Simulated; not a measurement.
# Hg2Ce2Cs2Se6, r2SCAN: a self-consistent calculation at fixed positions

Program: an electronic-structure code (development build), plane waves with its own PAW datasets. The cell is strained, with displaced atoms. It was generated, and needn't be a real material.

## Input

Lengths are in Å, energies in eV and positions fractional. Keys for the starting density, mixing and convergence are left out.

```yaml
crystal:
  lattice:
    - [4.365006, 0.111403, -0.155649]
    - [1.981634, -7.522207, -0.130901]
    - [0.402895, -0.076196, -11.734777]
  atoms:
    - { symbol: Hg, position: [0.441875, 0.078316, 0.747257] }
    - { symbol: Hg, position: [0.544553, 0.895381, 0.238183] }
    - { symbol: Ce, position: [0.997798, 0.011615, 0.011385] }
    - { symbol: Ce, position: [0.035312, 0.995517, 0.505701] }
    - { symbol: Cs, position: [0.722853, 0.528244, 0.745286] }
    - { symbol: Cs, position: [0.268571, 0.465318, 0.252137] }
    - { symbol: Se, position: [0.338515, 0.240067, 0.953437] }
    - { symbol: Se, position: [0.65953, 0.730895, 0.45615] }
    - { symbol: Se, position: [0.630756, 0.731168, 0.04991] }
    - { symbol: Se, position: [0.368221, 0.244042, 0.556454] }
    - { symbol: Se, position: [0.046668, 0.889052, 0.768496] }
    - { symbol: Se, position: [0.922914, 0.125011, 0.25619] }
kpoints:
  mp_grid: { grid: [4, 3, 2], shift: [0.5, 0.5, 0.5] }
magnetization:
  spin_polarized: false
scf:
  occupations: { method: fermi_dirac }
  lower_state_search: standard
hamiltonian:
  pseudopotentials: { kind: paw }
  xc: r2scan
basis:
  ecutwfc: 500
```

## Result

- Free energy: -85091.2941 eV per cell, -7090.9412 eV per atom (its zero depends on the PAW datasets)
- Energy extrapolated to zero smearing: -85091.0162 eV per cell
- Valence electrons: 178
- k-points at the start of the run: 12
- Spin: not polarised

Electrons near each atom are the smooth valence density's integral over a sphere (radii in Å: Hg 1.40, Ce 1.40, Cs 1.40, Se 1.40). The spheres may overlap, only waves up to 11 Å⁻¹ are summed, and the values aren't ionic charges.

| Atom | Electrons |
|---|---|
| Hg 1 | 18.70 |
| Hg 2 | 18.60 |
| Ce 3 | 9.32 |
| Ce 4 | 9.25 |
| Cs 5 | 6.69 |
| Cs 6 | 6.69 |
| Se 7 | 15.14 |
| Se 8 | 15.01 |
| Se 9 | 15.05 |
| Se 10 | 15.13 |
| Se 11 | 15.16 |
| Se 12 | 15.07 |

Long-wave Fourier components of the smooth valence density, as the integral over the cell of the density times exp(-iG·r), in electrons:

| h k l | d, Å | Re | Im |
|---|---|---|---|
| 0 0 1 | 11.712 | 2.06 | 0.38 |
| 0 1 0 | 7.570 | 56.3 | 0.69 |
| 0 1 1 | 6.405 | 17.0 | 4.55 |
| 0 1 -1 | 6.311 | -12.2 | -2.49 |
| 0 0 2 | 5.856 | -11.1 | -3.20 |
| 0 1 2 | 4.669 | -22.8 | -0.82 |
| 0 1 -2 | 4.596 | -21.7 | 0.14 |
| 1 0 0 | 4.243 | -24.6 | -0.62 |
| 1 1 0 | 4.126 | -31.8 | -7.81 |
| 1 0 1 | 4.074 | 22.7 | -1.53 |
| 1 1 1 | 3.981 | -16.5 | -4.84 |
| 1 0 -1 | 3.910 | -21.8 | -2.22 |
| 0 0 3 | 3.904 | -4.07 | 0.97 |
| 1 1 -1 | 3.807 | 16.9 | 0.49 |

This state isn't known to be the ground state. Spin polarisation was switched off, and a magnetic state may lie much lower.
